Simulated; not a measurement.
# Ge4Ag4Pr2, PBE +U: a self-consistent calculation at fixed positions

Program: an electronic-structure code (development build), plane waves with its own PAW datasets. The cell is a known structure type with other elements put in, at an estimated volume. It was generated, and needn't be a real material.

## Input

Lengths are in Å, energies in eV and positions fractional. Keys for the starting density, mixing and convergence are left out.

```yaml
crystal:
  lattice:
    - [0.0, 8.54215848, 0.0]
    - [4.27107924, 0.0, 0.0]
    - [2.13553912, 2.13553912, -5.41997125]
  atoms:
    - { symbol: Ge, position: [0.189, 0.378, 0.244] }
    - { symbol: Ge, position: [0.689, 0.378, 0.244] }
    - { symbol: Ge, position: [0.311, 0.622, 0.756] }
    - { symbol: Ge, position: [0.811, 0.622, 0.756] }
    - { symbol: Ag, position: [0.375, 0.25, 0.5] }
    - { symbol: Ag, position: [0.875, 0.25, 0.5] }
    - { symbol: Ag, position: [0.125, 0.75, 0.5] }
    - { symbol: Ag, position: [0.625, 0.75, 0.5] }
    - { symbol: Pr, position: [0.0, 0.0, 0.0], spin: 2.0 }
    - { symbol: Pr, position: [0.5, 0.0, 0.0], spin: -2.0 }
kpoints:
  mp_grid: { grid: [3, 5, 4], shift: [0.5, 0.0, 0.5] }
magnetization:
  spin_polarized: true
scf:
  occupations: { method: methfessel_paxton, width: 0.2099 }
hamiltonian:
  pseudopotentials: { kind: paw }
  xc: pbe
  hubbard:
    projectors: all-electron-ortho-atomic
    sites: [{ species: Pr, l: f, u: 4.52, j: 0.81 }]
basis:
  ecutwfc: 420
```

## Result

- Free energy: -61414.6283 eV per cell, -6141.4628 eV per atom (its zero depends on the PAW datasets)
- Energy extrapolated to zero smearing: -61414.6324 eV per cell
- Valence electrons: 158
- k-points at the start of the run: 30
- Spin: collinear
- Total spin moment of the cell: about 0.0 μB

Electrons near each atom are the smooth valence density's integral over a sphere (radii in Å: Ge 1.40, Ag 1.40, Pr 1.40). The spheres may overlap, only waves up to 11 Å⁻¹ are summed, and the values aren't ionic charges. The spin moments are the program's own, from other spheres that don't overlap.

| Atom | Electrons | Spin moment, μB |
|---|---|---|
| Ge 1 | 13.15 | 0.00 |
| Ge 2 | 13.15 | 0.00 |
| Ge 3 | 13.15 | 0.00 |
| Ge 4 | 13.15 | 0.00 |
| Ag 5 | 18.33 | 0.00 |
| Ag 6 | 18.33 | 0.00 |
| Ag 7 | 18.33 | 0.00 |
| Ag 8 | 18.33 | 0.00 |
| Pr 9 | 10.35 | 2.07 |
| Pr 10 | 10.35 | -2.07 |

Long-wave Fourier components of the smooth valence density, as its integral over the cell times exp(-iG·r), in electrons:

| h k l | d, Å | Re | Im |
|---|---|---|---|
| 0 0 1 | 5.420 | -45.0 | 0.00 |
| 2 0 0 | 3.974 | -16.6 | 0.00 |
| 0 1 0 | 3.974 | -16.6 | 0.00 |
| 0 1 1 | 3.974 | -16.6 | 0.00 |
| 2 0 1 | 3.974 | -16.6 | 0.00 |
| 2 1 1 | 3.020 | -0.85 | 0.00 |
| 2 -1 0 | 3.020 | -0.85 | 0.00 |
| 2 0 -1 | 2.759 | 34.3 | 0.00 |
| 0 1 -1 | 2.759 | 34.3 | 0.00 |
| 0 1 2 | 2.759 | 34.3 | 0.00 |
| 2 0 2 | 2.759 | 34.3 | 0.00 |
| 0 0 2 | 2.710 | 19.5 | 0.00 |
| 2 1 0 | 2.638 | 55.8 | 0.00 |
| 2 -1 -1 | 2.638 | 55.8 | 0.00 |

This state isn't known to be the ground state. An open f shell has many self-consistent states, and a run often ends in a higher one.
